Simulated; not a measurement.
# Ge2SOs2, r2SCAN: a self-consistent calculation at fixed positions

Program: an electronic-structure code (development build), plane waves with its own PAW datasets. The cell is a known structure type with other elements put in, at an estimated volume. It was generated, and needn't be a real material.

## Input

Lengths are in Å, energies in eV and positions fractional. Keys for the starting density, mixing and convergence are left out.

```yaml
crystal:
  lattice:
    - [0.0, 4.02807, 0.0]
    - [4.02807, 0.0, 0.0]
    - [2.014035, 2.014035, -4.990464]
  atoms:
    - { symbol: Ge, position: [0.375, 0.375, 0.25] }
    - { symbol: Ge, position: [0.625, 0.625, 0.75] }
    - { symbol: S, position: [0.0, 0.0, 0.0] }
    - { symbol: Os, position: [0.75, 0.25, 0.5] }
    - { symbol: Os, position: [0.25, 0.75, 0.5] }
kpoints:
  mp_grid: { grid: [5, 5, 4], shift: [0.5, 0.5, 0.5] }
magnetization:
  spin_polarized: false
scf:
  occupations: { method: gaussian, width: 0.0124 }
  lower_state_search: "off"
hamiltonian:
  pseudopotentials: { kind: paw }
  xc: r2scan
basis:
  ecutwfc: 500
```

## Result

- Free energy: -32302.8637 eV per cell, -6460.5727 eV per atom (its zero depends on the PAW datasets)
- Energy extrapolated to zero smearing: -32302.8635 eV per cell
- Valence electrons: 66
- k-points at the start of the run: 30
- Spin: not polarised

Electrons near each atom are the smooth valence density's integral over a sphere (radii in Å: Ge 1.40, S 1.32, Os 1.40). The spheres may overlap, only waves up to 11 Å⁻¹ are summed, and the values aren't ionic charges.

| Atom | Electrons |
|---|---|
| Ge 1 | 13.77 |
| Ge 2 | 13.77 |
| S 3 | 5.02 |
| Os 4 | 15.19 |
| Os 5 | 15.19 |

Long-wave Fourier components of the smooth valence density, as its integral over the cell times exp(-iG·r), in electrons:

| h k l | d, Å | Re | Im |
|---|---|---|---|
| 0 0 1 | 4.990 | -21.3 | 0.00 |
| 0 1 0 | 3.735 | -11.8 | 0.00 |
| 0 1 1 | 3.735 | -11.8 | 0.00 |
| 1 0 0 | 3.735 | -11.8 | 0.00 |
| 1 0 1 | 3.735 | -11.8 | 0.00 |
| 1 1 1 | 2.848 | 3.79 | 0.00 |
| 1 -1 0 | 2.848 | 3.78 | 0.00 |
| 0 1 2 | 2.565 | 14.4 | 0.00 |
| 0 1 -1 | 2.565 | 14.4 | 0.00 |
| 1 0 2 | 2.565 | 14.4 | 0.00 |
| 1 0 -1 | 2.565 | 14.4 | 0.00 |
| 0 0 2 | 2.495 | -0.71 | 0.00 |
| 1 1 0 | 2.474 | 16.1 | 0.00 |
| 1 1 2 | 2.474 | 16.1 | 0.00 |

This state isn't known to be the ground state.
